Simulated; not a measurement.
# As2Li2Be2O4K2Co2, PBE: a self-consistent calculation at fixed positions

Program: an electronic-structure code (development build), plane waves with its own PAW datasets. The cell is a stack of two films. It was generated, and needn't be a real material.

## Input

Lengths are in Å, energies in eV and positions fractional. Keys for the starting density, mixing and convergence are left out.

```yaml
crystal:
  lattice:
    - [3.658537, 0.130431, -0.046487]
    - [-0.130431, -3.923776, 0.041606]
    - [-0.182945, -0.163735, 14.30609]
  atoms:
    - { symbol: As, position: [0.546706, 0.215755, 0.11814] }
    - { symbol: As, position: [0.063911, 0.761067, 0.294289] }
    - { symbol: Li, position: [0.535564, 0.225812, 0.345781] }
    - { symbol: Li, position: [0.051123, 0.724958, 0.070924] }
    - { symbol: Be, position: [0.990662, 0.215684, 0.189329] }
    - { symbol: Be, position: [0.586466, 0.764687, 0.203306] }
    - { symbol: O, position: [0.992791, 0.691743, 0.555496] }
    - { symbol: O, position: [0.543227, 0.178243, 0.542815] }
    - { symbol: K, position: [0.990446, 0.224844, 0.897035] }
    - { symbol: K, position: [0.474282, 0.727328, 0.721441] }
    - { symbol: Co, position: [0.005002, 0.167939, 0.598768] }
    - { symbol: Co, position: [0.493617, 0.711554, 0.506729] }
    - { symbol: O, position: [0.018341, 0.253305, 0.711529] }
    - { symbol: O, position: [0.489029, 0.720567, 0.919454] }
kpoints:
  mp_grid: { grid: [5, 5, 2], shift: [0.5, 0.5, 0.0] }
magnetization:
  spin_polarized: false
scf:
  occupations: { method: fermi_dirac }
  lower_state_search: "off"
hamiltonian:
  pseudopotentials: { kind: paw }
  xc: pbe
basis:
  ecutwfc: 420
```

## Result

- Free energy: -25901.5425 eV per cell, -1850.1102 eV per atom (its zero depends on the PAW datasets)
- Energy extrapolated to zero smearing: -25901.3442 eV per cell
- Valence electrons: 116
- k-points at the start of the run: 26
- Spin: not polarised

Electrons near each atom are the smooth valence density's integral over a sphere (radii in Å: As 1.40, Li 1.40, Be 1.31, O 0.95, K 1.40, Co 1.39). The spheres may overlap, only waves up to 11 Å⁻¹ are summed, and the values aren't ionic charges.

| Atom | Electrons |
|---|---|
| As 1 | 14.48 |
| As 2 | 14.25 |
| Li 3 | 2.61 |
| Li 4 | 2.66 |
| Be 5 | 2.50 |
| Be 6 | 2.29 |
| O 7 | 5.62 |
| O 8 | 5.63 |
| K 9 | 7.91 |
| K 10 | 7.96 |
| Co 11 | 17.74 |
| Co 12 | 16.85 |
| O 13 | 5.69 |
| O 14 | 5.41 |

Long-wave Fourier components of the smooth valence density, as its integral over the cell times exp(-iG·r), in electrons:

| h k l | d, Å | Re | Im |
|---|---|---|---|
| 0 0 1 | 14.300 | -23.3 | 5.24 |
| 0 0 2 | 7.150 | 10.7 | -23.9 |
| 0 0 3 | 4.767 | -9.45 | 23.6 |
| 0 1 0 | 3.916 | 6.57 | 1.98 |
| 0 1 1 | 3.797 | 7.60 | -12.5 |
| 0 1 -1 | 3.757 | -10.1 | -12.6 |
| 1 0 0 | 3.651 | -0.34 | -1.76 |
| 0 0 4 | 3.575 | -1.84 | -17.7 |
| 1 0 -1 | 3.559 | -5.02 | -3.27 |
| 1 0 1 | 3.517 | -5.36 | 8.50 |
| 0 1 2 | 3.465 | -22.5 | -6.48 |
| 0 1 -2 | 3.405 | 20.4 | 7.65 |
| 1 0 -2 | 3.284 | -21.2 | 3.59 |
| 1 0 2 | 3.220 | -12.2 | 5.70 |

This state isn't known to be the ground state.
